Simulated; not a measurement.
# Ni3Al3Tb3, a composed functional: a self-consistent calculation at fixed positions

Program: an electronic-structure code (development build), plane waves with its own PAW datasets. The cell is strained, with displaced atoms. It was generated, and needn't be a real material.

## Input

Lengths are in Å, energies in eV and positions fractional. Keys for the starting density, mixing and convergence are left out.

```yaml
crystal:
  lattice:
    - [6.775254, -0.037248, 0.195248]
    - [-3.419885, 6.068678, 0.097114]
    - [0.11249, 0.129553, 3.956918]
  atoms:
    - { symbol: Ni, position: [0.99681, 0.997632, 0.504483] }
    - { symbol: Al, position: [0.250391, 0.009885, 0.986772] }
    - { symbol: Al, position: [0.74928, 0.756961, 0.994534] }
    - { symbol: Al, position: [8.9e-05, 0.233407, 0.016335] }
    - { symbol: Ni, position: [0.335161, 0.668698, 0.014349] }
    - { symbol: Ni, position: [0.659611, 0.323757, 0.997635] }
    - { symbol: Tb, position: [0.538516, 0.990155, 0.495366] }
    - { symbol: Tb, position: [0.447357, 0.447287, 0.491973] }
    - { symbol: Tb, position: [0.992591, 0.534899, 0.51609] }
kpoints:
  mp_grid: { grid: [3, 3, 5], shift: [0.5, 0.0, 0.5] }
magnetization:
  spin_polarized: false
scf:
  occupations: { method: fermi_dirac, width: 0.0155 }
  lower_state_search: "off"
hamiltonian:
  pseudopotentials: { kind: paw }
  xc: { exchange: rpbe, correlation: lda }
basis:
  ecutwfc: 420
```

## Result

- Free energy: -49364.4299 eV per cell, -5484.9367 eV per atom (its zero depends on the PAW datasets)
- Energy extrapolated to zero smearing: -49364.4220 eV per cell
- Valence electrons: 120
- k-points at the start of the run: 23
- Spin: not polarised

Electrons near each atom are the smooth valence density's integral over a sphere (radii in Å: Ni 1.38, Al 1.40, Tb 1.40). The spheres may overlap, only waves up to 11 Å⁻¹ are summed, and the values aren't ionic charges.

| Atom | Electrons |
|---|---|
| Ni 1 | 17.70 |
| Al 2 | 2.28 |
| Al 3 | 2.23 |
| Al 4 | 2.23 |
| Ni 5 | 17.77 |
| Ni 6 | 17.78 |
| Tb 7 | 17.05 |
| Tb 8 | 17.05 |
| Tb 9 | 17.04 |

Long-wave Fourier components of the smooth valence density, as its integral over the cell times exp(-iG·r), in electrons:

| h k l | d, Å | Re | Im |
|---|---|---|---|
| 0 1 0 | 6.040 | -11.7 | -1.00 |
| 1 -1 0 | 5.938 | -12.9 | 0.89 |
| 1 0 0 | 5.870 | -13.8 | -0.58 |
| 0 0 1 | 3.946 | -22.8 | -0.40 |
| 1 -2 0 | 3.481 | 30.1 | 12.2 |
| 1 1 0 | 3.440 | 27.4 | 12.3 |
| 0 1 1 | 3.407 | -14.6 | -0.02 |
| 1 0 1 | 3.406 | -18.5 | 3.13 |
| 2 -1 0 | 3.383 | 29.2 | -12.3 |
| 1 -1 1 | 3.315 | -14.6 | -1.00 |
| 1 -1 -1 | 3.259 | -18.4 | 0.10 |
| 0 1 -1 | 3.209 | -16.1 | -0.06 |
| 1 0 -1 | 3.157 | -15.6 | -3.02 |
| 0 2 0 | 3.020 | 29.3 | 3.23 |

This state isn't known to be the ground state.
